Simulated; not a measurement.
# NdBi2O4Br, a composed functional: a self-consistent calculation at fixed positions

Program: an electronic-structure code (development build), plane waves with its own PAW datasets. The cell is strained, with displaced atoms. It was generated, and needn't be a real material.

## Input

Lengths are in Å, energies in eV and positions fractional. Keys for the starting density, mixing and convergence are left out.

```yaml
crystal:
  lattice:
    - [3.998305, -0.030915, 0.029737]
    - [-0.030915, 3.950425, 0.097081]
    - [0.069801, 0.227878, 9.1538]
  atoms:
    - { symbol: Nd, position: [0.001892, 0.005331, 0.999515] }
    - { symbol: Bi, position: [0.517416, 0.496183, 0.716047] }
    - { symbol: Bi, position: [0.487121, 0.517368, 0.291325] }
    - { symbol: O, position: [0.505147, 0.962643, 0.836573] }
    - { symbol: O, position: [0.02403, 0.507264, 0.842739] }
    - { symbol: O, position: [0.535857, 0.004561, 0.165062] }
    - { symbol: O, position: [0.968545, 0.543761, 0.15638] }
    - { symbol: Br, position: [0.012311, 0.010032, 0.490101] }
kpoints:
  mp_grid: { grid: [5, 5, 2], shift: [0.5, 0.0, 0.5] }
magnetization:
  spin_polarized: false
scf:
  occupations: { method: fermi_dirac, width: 0.0354 }
  lower_state_search: "off"
hamiltonian:
  pseudopotentials: { kind: paw }
  xc:
    exchange: { pbe: { weight: 1.0, kappa: 0.521, mu: 0.138 } }
    correlation: { pbe: { weight: 1.0, beta: 0.0583 } }
basis:
  ecutwfc: 420
```

## Result

- Free energy: -36726.7675 eV per cell, -4590.8459 eV per atom (its zero depends on the PAW datasets)
- Energy extrapolated to zero smearing: -36726.6822 eV per cell
- Valence electrons: 75
- k-points at the start of the run: 25
- Spin: not polarised

Electrons near each atom are the smooth valence density's integral over a sphere (radii in Å: Nd 1.40, Bi 1.40, O 0.95, Br 1.40). The spheres may overlap, only waves up to 11 Å⁻¹ are summed, and the values aren't ionic charges.

| Atom | Electrons |
|---|---|
| Nd 1 | 11.52 |
| Bi 2 | 12.68 |
| Bi 3 | 12.65 |
| O 4 | 5.62 |
| O 5 | 5.61 |
| O 6 | 5.61 |
| O 7 | 5.61 |
| Br 8 | 6.04 |

Long-wave Fourier components of the smooth valence density, as its integral over the cell times exp(-iG·r), in electrons:

| h k l | d, Å | Re | Im |
|---|---|---|---|
| 0 0 1 | 9.145 | 12.3 | -0.24 |
| 0 0 2 | 4.572 | -14.2 | 1.56 |
| 1 0 0 | 3.998 | -6.79 | 1.41 |
| 0 1 0 | 3.946 | -6.71 | 2.95 |
| 0 1 1 | 3.691 | 9.42 | 0.51 |
| 1 0 1 | 3.684 | 9.67 | 0.65 |
| 1 0 -1 | 3.642 | 8.57 | 1.28 |
| 0 1 -1 | 3.560 | 7.24 | 1.83 |
| 0 1 2 | 3.064 | 22.4 | -2.37 |
| 0 0 3 | 3.048 | -3.90 | -1.14 |
| 1 0 2 | 3.033 | 27.2 | -1.54 |
| 1 0 -2 | 2.986 | 20.9 | -0.77 |
| 0 1 -2 | 2.917 | 22.2 | -1.45 |
| 1 -1 0 | 2.831 | 6.56 | 0.97 |

This state isn't known to be the ground state.
